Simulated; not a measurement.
# NiSe6Pt, PBE with spin-orbit coupling: a self-consistent calculation at fixed positions

Program: an electronic-structure code (development build), plane waves with its own PAW datasets. The cell is a known structure type with other elements put in, then strained and with its atoms displaced. It was generated, and needn't be a real material.

## Input

Lengths are in Å, energies in eV and positions fractional. Keys for the starting density, mixing and convergence are left out.

```yaml
crystal:
  lattice:
    - [6.377505, -0.017376, -0.096877]
    - [-3.203801, 5.356406, 0.146077]
    - [-3.283375, 1.895542, 5.866999]
  atoms:
    - { symbol: Ni, position: [0.49949, 0.543247, 0.475051], spin: 2, spin_axis: [-0.47004, 0.27136, 0.8399] }
    - { symbol: Se, position: [0.238603, 0.121605, 0.749433] }
    - { symbol: Se, position: [0.884337, 0.356293, 0.718309] }
    - { symbol: Se, position: [0.644998, 0.741814, 0.75004] }
    - { symbol: Se, position: [0.743051, 0.898555, 0.250957] }
    - { symbol: Se, position: [0.09112, 0.572409, 0.260687] }
    - { symbol: Se, position: [0.401324, 0.270775, 0.262482] }
    - { symbol: Pt, position: [0.009455, 0.00193, 0.985667] }
kpoints:
  mp_grid: { grid: [4, 4, 3], shift: [0.0, 0.5, 0.5] }
magnetization:
  noncollinear: true
  spin_orbit: true
scf:
  occupations: { method: cold, width: 0.0107 }
hamiltonian:
  pseudopotentials: { kind: paw_fr }
  xc: pbe
basis:
  ecutwfc: 420
```

## Result

- Free energy: -51210.7641 eV per cell, -6401.3455 eV per atom (its zero depends on the PAW datasets)
- Energy extrapolated to zero smearing: -51210.7640 eV per cell
- Valence electrons: 132
- k-points at the start of the run: 48
- Spin: spinor wavefunctions
- Total spin moment of the cell: about (0.1, 0.1, 0.1) μB

Electrons near each atom are the smooth valence density's integral over a sphere (radii in Å: Ni 1.38, Se 1.40, Pt 1.40). The spheres may overlap, only waves up to 11 Å⁻¹ are summed, and the values aren't ionic charges. The spin moments are the program's own, under a smooth weight round each atom that overlaps its neighbours', so an atom can show some of a neighbour's spin and they needn't add up to the total.

| Atom | Electrons | Spin moment (x, y, z), μB |
|---|---|---|
| Ni 1 | 17.80 | 0.01, 0.02, 0.01 |
| Se 2 | 14.91 | 0.00, 0.00, 0.00 |
| Se 3 | 14.91 | 0.00, 0.01, 0.01 |
| Se 4 | 14.89 | 0.01, 0.03, 0.01 |
| Se 5 | 14.79 | 0.00, 0.00, 0.00 |
| Se 6 | 14.80 | 0.00, 0.01, 0.01 |
| Se 7 | 14.74 | 0.01, 0.02, 0.01 |
| Pt 8 | 17.24 | 0.00, 0.00, 0.00 |

Long-wave Fourier components of the smooth valence density, as its integral over the cell times exp(-iG·r), in electrons:

| h k l | d, Å | Re | Im |
|---|---|---|---|
| 0 0 1 | 5.781 | -5.89 | -1.42 |
| 1 -1 -1 | 5.300 | -0.42 | -8.59 |
| 1 0 0 | 5.200 | 1.29 | 3.64 |
| 0 1 0 | 5.057 | -3.07 | -1.79 |
| 1 0 -1 | 4.639 | 35.2 | -7.97 |
| 0 1 1 | 4.625 | 38.9 | 5.75 |
| 1 -1 0 | 4.545 | 40.0 | 7.43 |
| 1 -1 -2 | 3.479 | 13.8 | -10.9 |
| 1 0 1 | 3.384 | 17.7 | 4.50 |
| 0 1 -1 | 3.309 | 20.8 | -8.09 |
| 2 -1 -1 | 3.188 | 1.92 | -2.18 |
| 1 -2 -1 | 3.117 | -13.1 | 10.7 |
| 1 1 0 | 3.104 | -8.22 | -3.45 |
| 0 1 2 | 2.959 | -4.06 | 6.24 |

This state isn't known to be the ground state.
